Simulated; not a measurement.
# Bi2Ag2K4, PBE: a self-consistent calculation at fixed positions

Program: an electronic-structure code (development build), plane waves with its own PAW datasets. The cell is strained, with displaced atoms. It was generated, and needn't be a real material.

## Input

Lengths are in Å, energies in eV and positions fractional. Keys for the starting density, mixing and convergence are left out.

```yaml
crystal:
  lattice:
    - [5.308259, 4.145355, 0.009551]
    - [5.266212, -4.092371, 0.055103]
    - [-0.038756, 0.034408, -6.343617]
  atoms:
    - { symbol: Bi, position: [0.224877, 0.761296, 0.757423] }
    - { symbol: Bi, position: [0.760179, 0.238032, 0.232023] }
    - { symbol: Ag, position: [0.511971, 0.497599, 0.00142] }
    - { symbol: Ag, position: [0.503609, 0.497961, 0.488244] }
    - { symbol: K, position: [0.675829, 0.979451, 0.745163] }
    - { symbol: K, position: [0.327098, 0.02784, 0.246004] }
    - { symbol: K, position: [0.988241, 0.682406, 0.256076] }
    - { symbol: K, position: [0.029381, 0.321058, 0.759277] }
kpoints:
  mp_grid: { grid: [3, 3, 3], shift: [0.0, 0.0, 0.0] }
magnetization:
  spin_polarized: false
scf:
  occupations: { method: fermi_dirac }
  lower_state_search: "off"
hamiltonian:
  pseudopotentials: { kind: paw }
  xc: pbe
basis:
  ecutwfc: 420
```

## Result

- Free energy: -46127.7767 eV per cell, -5765.9721 eV per atom (its zero depends on the PAW datasets)
- Energy extrapolated to zero smearing: -46127.7753 eV per cell
- Valence electrons: 104
- k-points at the start of the run: 14
- Spin: not polarised

Electrons near each atom are the smooth valence density's integral over a sphere (radii in Å: Bi 1.40, Ag 1.40, K 1.40). The spheres may overlap, only waves up to 11 Å⁻¹ are summed, and the values aren't ionic charges.

| Atom | Electrons |
|---|---|
| Bi 1 | 12.97 |
| Bi 2 | 13.04 |
| Ag 3 | 18.12 |
| Ag 4 | 18.06 |
| K 5 | 7.84 |
| K 6 | 7.84 |
| K 7 | 7.84 |
| K 8 | 7.84 |

Long-wave Fourier components of the smooth valence density, as the integral over the cell of the density times exp(-iG·r), in electrons:

| h k l | d, Å | Re | Im |
|---|---|---|---|
| 1 0 0 | 6.530 | -23.5 | 1.04 |
| 0 1 0 | 6.466 | -24.0 | -0.74 |
| 0 0 1 | 6.343 | 2.22 | -1.34 |
| 1 1 0 | 5.287 | 41.2 | 0.80 |
| 0 1 -1 | 4.565 | 12.3 | -2.59 |
| 1 0 1 | 4.553 | 12.4 | 3.52 |
| 1 0 -1 | 4.547 | -11.8 | -1.20 |
| 0 1 1 | 4.492 | -12.2 | -0.23 |
| 1 -1 0 | 4.119 | 1.57 | -2.72 |
| 1 1 -1 | 4.086 | 1.95 | 0.12 |
| 1 1 1 | 4.037 | 1.17 | -3.08 |
| 1 -1 1 | 3.472 | -19.6 | -1.21 |
| 1 -1 -1 | 3.437 | 16.6 | 0.22 |
| 2 0 0 | 3.265 | 14.0 | -5.23 |

This state isn't known to be the ground state.
